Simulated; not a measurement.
# Pb3Sr, a composed functional: a self-consistent calculation at fixed positions

Program: an electronic-structure code (development build), plane waves with its own PAW datasets. The cell is a crystal's, with a point defect. It was generated, and needn't be a real material.

## Input

Lengths are in Å, energies in eV and positions fractional. Keys for the starting density, mixing and convergence are left out.

```yaml
crystal:
  lattice:
    - [4.891663, 0.036874, 0.016768]
    - [0.036874, 4.901995, -0.013898]
    - [0.017005, -0.014095, 4.972739]
  atoms:
    - { symbol: Pb, position: [0.550495, 0.451881, 0.000261] }
    - { symbol: Pb, position: [0.039683, 0.501981, 0.503852] }
    - { symbol: Sr, position: [0.437937, 0.984888, 0.548382] }
    - { symbol: Pb, position: [0.93897, 0.947937, 0.994578] }
kpoints:
  mp_grid: { grid: [2, 2, 2], shift: [0, 0, 0] }
magnetization:
  spin_polarized: false
scf:
  occupations: { method: gaussian, width: 0.0192 }
hamiltonian:
  pseudopotentials: { kind: paw }
  xc: { preset: r2scan0, exx: 0.357 }
basis:
  ecutwfc: 500
```

## Result

The hybrid ran on the mesh above. Its free energy and density were then corrected to a 4×4×4 mesh, by adding the change that an r2SCAN run showed between the two meshes.

- Free energy: -39307.6761 eV per cell, -9826.9190 eV per atom (its zero depends on the PAW datasets)
- Valence electrons: 52
- k-points at the start of the run: 8
- Spin: not polarised

Electrons near each atom are the smooth valence density's integral over a sphere (radii in Å: Pb 1.40, Sr 1.40). The spheres may overlap, only waves up to 11 Å⁻¹ are summed, and the values aren't ionic charges.

| Atom | Electrons |
|---|---|
| Pb 1 | 12.06 |
| Pb 2 | 12.04 |
| Sr 3 | 8.07 |
| Pb 4 | 12.09 |

Long-wave Fourier components of the smooth valence density, as its integral over the cell times exp(-iG·r), in electrons:

| h k l | d, Å | Re | Im |
|---|---|---|---|
| 0 0 1 | 4.973 | 4.11 | 2.74 |
| 0 1 0 | 4.902 | -3.82 | 1.06 |
| 1 0 0 | 4.891 | 3.71 | 2.06 |
| 0 1 -1 | 3.501 | 3.74 | -2.09 |
| 1 0 1 | 3.499 | -3.32 | 9.01 |
| 1 1 0 | 3.489 | 2.18 | 5.29 |
| 0 1 1 | 3.481 | 3.26 | 1.30 |
| 1 0 -1 | 3.475 | -4.39 | 11.0 |
| 1 -1 0 | 3.436 | 2.20 | -4.05 |
| 1 1 1 | 2.857 | 23.3 | 3.45 |
| 1 1 -1 | 2.855 | 22.5 | 5.72 |
| 1 -1 1 | 2.839 | 23.8 | -5.29 |
| 1 -1 -1 | 2.815 | 23.0 | -2.96 |
| 0 0 2 | 2.486 | 20.8 | -1.89 |

This state isn't known to be the ground state.
